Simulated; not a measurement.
# Ba2F2Zn2Sb2, PBE: a self-consistent calculation at fixed positions

Program: an electronic-structure code (development build), plane waves with its own PAW datasets. The cell is strained, with displaced atoms. It was generated, and needn't be a real material.

## Input

Lengths are in Å, energies in eV and positions fractional. Keys for the starting density, mixing and convergence are left out.

```yaml
crystal:
  lattice:
    - [4.500334, -0.013704, -0.114947]
    - [-0.013704, 4.405538, 0.100561]
    - [-0.25326, 0.221563, 9.918014]
  atoms:
    - { symbol: Ba, position: [0.75543, 0.77621, 0.353389] }
    - { symbol: Ba, position: [0.241403, 0.274758, 0.653075] }
    - { symbol: F, position: [0.284684, 0.742333, 0.508938] }
    - { symbol: F, position: [0.712441, 0.262376, 0.509779] }
    - { symbol: Zn, position: [0.2174, 0.757734, 0.01884] }
    - { symbol: Zn, position: [0.766787, 0.222956, 0.988161] }
    - { symbol: Sb, position: [0.247767, 0.254444, 0.149244] }
    - { symbol: Sb, position: [0.737093, 0.74154, 0.845565] }
kpoints:
  mp_grid: { grid: [4, 4, 2], shift: [0.0, 0.5, 0.0] }
magnetization:
  spin_polarized: false
scf:
  occupations: { method: fermi_dirac }
  lower_state_search: "off"
hamiltonian:
  pseudopotentials: { kind: paw }
  xc: pbe
basis:
  ecutwfc: 420
```

## Result

- Free energy: -33131.2227 eV per cell, -4141.4028 eV per atom (its zero depends on the PAW datasets)
- Energy extrapolated to zero smearing: -33131.2151 eV per cell
- Valence electrons: 88
- k-points at the start of the run: 16
- Spin: not polarised

Electrons near each atom are the smooth valence density's integral over a sphere (radii in Å: Ba 1.40, F 0.96, Zn 1.40, Sb 1.40). The spheres may overlap, only waves up to 11 Å⁻¹ are summed, and the values aren't ionic charges.

| Atom | Electrons |
|---|---|
| Ba 1 | 7.32 |
| Ba 2 | 7.37 |
| F 3 | 6.70 |
| F 4 | 6.70 |
| Zn 5 | 11.31 |
| Zn 6 | 11.29 |
| Sb 7 | 13.32 |
| Sb 8 | 13.27 |

Long-wave Fourier components of the smooth valence density, as its integral over the cell times exp(-iG·r), in electrons:

| h k l | d, Å | Re | Im |
|---|---|---|---|
| 0 0 1 | 9.901 | 15.2 | 0.81 |
| 0 0 2 | 4.950 | 21.1 | -2.54 |
| 1 0 0 | 4.496 | -0.09 | 0.08 |
| 0 1 0 | 4.402 | 0.51 | 0.10 |
| 1 0 -1 | 4.174 | 16.6 | 0.85 |
| 0 1 1 | 4.091 | -5.45 | -1.98 |
| 1 0 1 | 4.017 | -6.26 | -1.34 |
| 0 1 -1 | 3.957 | 10.1 | 1.18 |
| 1 0 -2 | 3.416 | 30.2 | 0.95 |
| 0 1 2 | 3.365 | -21.4 | 0.97 |
| 0 0 3 | 3.300 | -5.30 | -0.44 |
| 1 0 2 | 3.247 | -28.4 | -0.89 |
| 0 1 -2 | 3.219 | 23.2 | -1.44 |
| 1 -1 0 | 3.152 | -1.66 | 1.84 |

This state isn't known to be the ground state.
